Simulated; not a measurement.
# K2Bi2Al2O7, r2SCAN: a self-consistent calculation at fixed positions

Program: an electronic-structure code (development build), plane waves with its own PAW datasets. The cell is a known structure type with other elements put in, at an estimated volume. It was generated, and needn't be a real material.

## Input

Lengths are in Å, energies in eV and positions fractional. Keys for the starting density, mixing and convergence are left out.

```yaml
crystal:
  lattice:
    - [5.731517, 0.0, 0.0]
    - [-2.865759, 4.963641, 0.0]
    - [0.0, 0.0, 8.186428]
  atoms:
    - { symbol: K, position: [0.33333, 0.66667, 0.58969] }
    - { symbol: K, position: [0.66667, 0.33333, 0.41031] }
    - { symbol: Bi, position: [0.33333, 0.66667, 0.15516] }
    - { symbol: Bi, position: [0.66667, 0.33333, 0.84484] }
    - { symbol: Al, position: [0.0, 0.0, 0.21158] }
    - { symbol: Al, position: [0.0, 0.0, 0.78842] }
    - { symbol: O, position: [0.16874, 0.83126, 0.2895] }
    - { symbol: O, position: [0.16874, 0.33748, 0.2895] }
    - { symbol: O, position: [0.66252, 0.83126, 0.2895] }
    - { symbol: O, position: [0.83126, 0.16874, 0.7105] }
    - { symbol: O, position: [0.33748, 0.16874, 0.7105] }
    - { symbol: O, position: [0.83126, 0.66252, 0.7105] }
    - { symbol: O, position: [0.0, 0.0, 0.0] }
kpoints:
  mp_grid: { grid: [4, 4, 3], shift: [0.0, 0.0, 0.0] }
magnetization:
  spin_polarized: false
scf:
  occupations: { method: fermi_dirac }
  lower_state_search: "off"
hamiltonian:
  pseudopotentials: { kind: paw }
  xc: r2scan
basis:
  ecutwfc: 500
```

## Result

- Free energy: -32978.0124 eV per cell, -2536.7702 eV per atom (its zero depends on the PAW datasets)
- Energy extrapolated to zero smearing: -32978.0124 eV per cell
- Valence electrons: 96
- k-points at the start of the run: 9
- Spin: not polarised

Electrons near each atom are the smooth valence density's integral over a sphere (radii in Å: K 1.40, Bi 1.40, Al 1.40, O 0.95). The spheres may overlap, only waves up to 11 Å⁻¹ are summed, and the values aren't ionic charges.

| Atom | Electrons |
|---|---|
| K 1 | 7.82 |
| K 2 | 7.82 |
| Bi 3 | 13.31 |
| Bi 4 | 13.31 |
| Al 5 | 4.21 |
| Al 6 | 4.21 |
| O 7 | 5.82 |
| O 8 | 5.82 |
| O 9 | 5.82 |
| O 10 | 5.82 |
| O 11 | 5.82 |
| O 12 | 5.82 |
| O 13 | 5.85 |

Long-wave Fourier components of the smooth valence density, as its integral over the cell times exp(-iG·r), in electrons:

| h k l | d, Å | Re | Im |
|---|---|---|---|
| 0 0 1 | 8.186 | -0.35 | 0.00 |
| 1 0 0 | 4.964 | -4.60 | 0.00 |
| 0 1 0 | 4.964 | -4.60 | 0.00 |
| 1 -1 0 | 4.964 | -4.60 | 0.00 |
| 0 1 1 | 4.244 | 22.5 | 0.00 |
| 0 1 -1 | 4.244 | -13.8 | 0.00 |
| 1 0 1 | 4.244 | -13.8 | 0.00 |
| 1 0 -1 | 4.244 | 22.5 | 0.00 |
| 1 -1 1 | 4.244 | 22.5 | 0.00 |
| 1 -1 -1 | 4.244 | -13.8 | 0.00 |
| 0 0 2 | 4.093 | -26.2 | 0.00 |
| 0 1 2 | 3.158 | 18.4 | 0.00 |
| 0 1 -2 | 3.158 | -17.0 | 0.00 |
| 1 0 2 | 3.158 | -17.0 | 0.00 |

This state isn't known to be the ground state.
